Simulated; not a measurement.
# In2N2Ho6, PBE: a self-consistent calculation at fixed positions

Program: an electronic-structure code (development build), plane waves with its own PAW datasets. The cell is strained, with displaced atoms. It was generated, and needn't be a real material.

## Input

Lengths are in Å, energies in eV and positions fractional. Keys for the starting density, mixing and convergence are left out.

```yaml
crystal:
  lattice:
    - [9.797092, -0.07872, 0.221475]
    - [-0.03936, 4.798296, 0.04047]
    - [0.110737, 0.04047, 4.742163]
  atoms:
    - { symbol: In, position: [0.001474, 0.017894, 0.953568] }
    - { symbol: In, position: [0.493819, 0.026107, 0.985265] }
    - { symbol: "N", position: [0.247579, 0.534095, 0.515816] }
    - { symbol: "N", position: [0.731766, 0.506893, 0.576589] }
    - { symbol: Ho, position: [0.264403, 0.522494, 0.029626] }
    - { symbol: Ho, position: [0.763771, 0.507828, 0.030978] }
    - { symbol: Ho, position: [0.985274, 0.490028, 0.456422] }
    - { symbol: Ho, position: [0.490463, 0.474911, 0.443637] }
    - { symbol: Ho, position: [0.243372, 0.983601, 0.470915] }
    - { symbol: Ho, position: [0.771901, 0.992132, 0.455503] }
kpoints:
  mp_grid: { grid: [2, 4, 4], shift: [0.0, 0.5, 0.0] }
magnetization:
  spin_polarized: false
scf:
  occupations: { method: fermi_dirac }
  lower_state_search: "off"
hamiltonian:
  pseudopotentials: { kind: paw }
  xc: pbe
basis:
  ecutwfc: 420
```

## Result

- Free energy: -79872.6497 eV per cell, -7987.2650 eV per atom (its zero depends on the PAW datasets)
- Energy extrapolated to zero smearing: -79870.7723 eV per cell
- Valence electrons: 162
- k-points at the start of the run: 16
- Spin: not polarised

Electrons near each atom are the smooth valence density's integral over a sphere (radii in Å: In 1.40, N 1.02, Ho 1.40). The spheres may overlap, only waves up to 11 Å⁻¹ are summed, and the values aren't ionic charges.

| Atom | Electrons |
|---|---|
| In 1 | 11.57 |
| In 2 | 11.53 |
| N 3 | 4.85 |
| N 4 | 4.79 |
| Ho 5 | 19.09 |
| Ho 6 | 19.14 |
| Ho 7 | 19.03 |
| Ho 8 | 19.03 |
| Ho 9 | 19.11 |
| Ho 10 | 19.05 |

Long-wave Fourier components of the smooth valence density, as the integral over the cell of the density times exp(-iG·r), in electrons:

| h k l | d, Å | Re | Im |
|---|---|---|---|
| 1 0 0 | 9.788 | 2.97 | -0.14 |
| 2 0 0 | 4.894 | -21.8 | 14.2 |
| 0 1 0 | 4.797 | -22.4 | 0.42 |
| 0 0 1 | 4.738 | -20.4 | -18.6 |
| 1 0 1 | 4.344 | -3.07 | 2.23 |
| 1 -1 0 | 4.337 | 0.39 | -3.42 |
| 1 1 0 | 4.279 | 6.40 | 0.77 |
| 1 0 -1 | 4.189 | -3.46 | -2.20 |
| 2 0 1 | 3.485 | -0.73 | 3.81 |
| 2 -1 0 | 3.455 | -4.62 | 6.19 |
| 0 1 1 | 3.401 | -5.89 | 9.16 |
| 2 1 0 | 3.397 | -4.57 | -16.8 |
| 0 1 -1 | 3.342 | -6.27 | -8.39 |
| 2 0 -1 | 3.328 | -8.10 | -4.52 |

This state isn't known to be the ground state. Spin polarisation was switched off, and a magnetic state may lie much lower.
